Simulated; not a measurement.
# Ni4, PBE0: a self-consistent calculation at fixed positions

Program: an electronic-structure code (development build), plane waves with its own PAW datasets. The cell is a known structure type with other elements put in, at an estimated volume. It was generated, and needn't be a real material.

## Input

Lengths are in Å, energies in eV and positions fractional. Keys for the starting density, mixing and convergence are left out.

```yaml
crystal:
  lattice:
    - [1.907016, 3.230079, 0.0]
    - [1.907016, -3.230079, 0.0]
    - [0.0, 0.0, -3.814875]
  atoms:
    - { symbol: Ni, position: [0.1549, 0.8451, 0.919] }
    - { symbol: Ni, position: [0.3451, 0.6549, 0.419] }
    - { symbol: Ni, position: [0.8451, 0.1549, 0.081] }
    - { symbol: Ni, position: [0.6549, 0.3451, 0.581] }
kpoints:
  mp_grid: { grid: [3, 3, 3], shift: [0, 0, 0] }
magnetization:
  spin_polarized: false
scf:
  occupations: { method: fermi_dirac }
hamiltonian:
  pseudopotentials: { kind: paw }
  xc: pbe0
basis:
  ecutwfc: 420
```

## Result

The hybrid ran on the mesh above. Its free energy and density were then corrected to a 6×6×5 mesh, by adding the change that a PBE run showed between the two meshes.

- Free energy: -23346.9963 eV per cell, -5836.7491 eV per atom (its zero depends on the PAW datasets)
- Valence electrons: 72
- k-points at the start of the run: 8
- Spin: not polarised

Electrons near each atom are the smooth valence density's integral over a sphere (radii in Å: Ni 1.38). The spheres may overlap, only waves up to 11 Å⁻¹ are summed, and the values aren't ionic charges.

| Atom | Electrons |
|---|---|
| Ni 1 | 18.14 |
| Ni 2 | 18.14 |
| Ni 3 | 18.14 |
| Ni 4 | 18.14 |

Long-wave Fourier components of the smooth valence density, as its integral over the cell times exp(-iG·r), in electrons:

| h k l | d, Å | Re | Im |
|---|---|---|---|
| 1 -1 0 | 3.230 | -20.7 | 0.00 |
| 0 1 1 | 2.489 | 24.1 | 0.00 |
| 0 1 -1 | 2.489 | 24.1 | 0.00 |
| 1 0 1 | 2.489 | 24.1 | 0.00 |
| 1 0 -1 | 2.489 | 24.1 | 0.00 |
| 1 -1 1 | 2.465 | 22.2 | 0.00 |
| 1 -1 -1 | 2.465 | -22.2 | 0.00 |
| 0 0 2 | 1.907 | 21.2 | 0.00 |
| 1 1 0 | 1.907 | 40.3 | 0.00 |
| 1 -2 1 | 1.683 | -30.6 | 0.00 |
| 1 -2 -1 | 1.683 | -30.6 | 0.00 |
| 2 -1 1 | 1.683 | -30.6 | 0.00 |
| 2 -1 -1 | 1.683 | -30.6 | 0.00 |
| 0 1 2 | 1.649 | -24.6 | 0.00 |

This state isn't known to be the ground state.
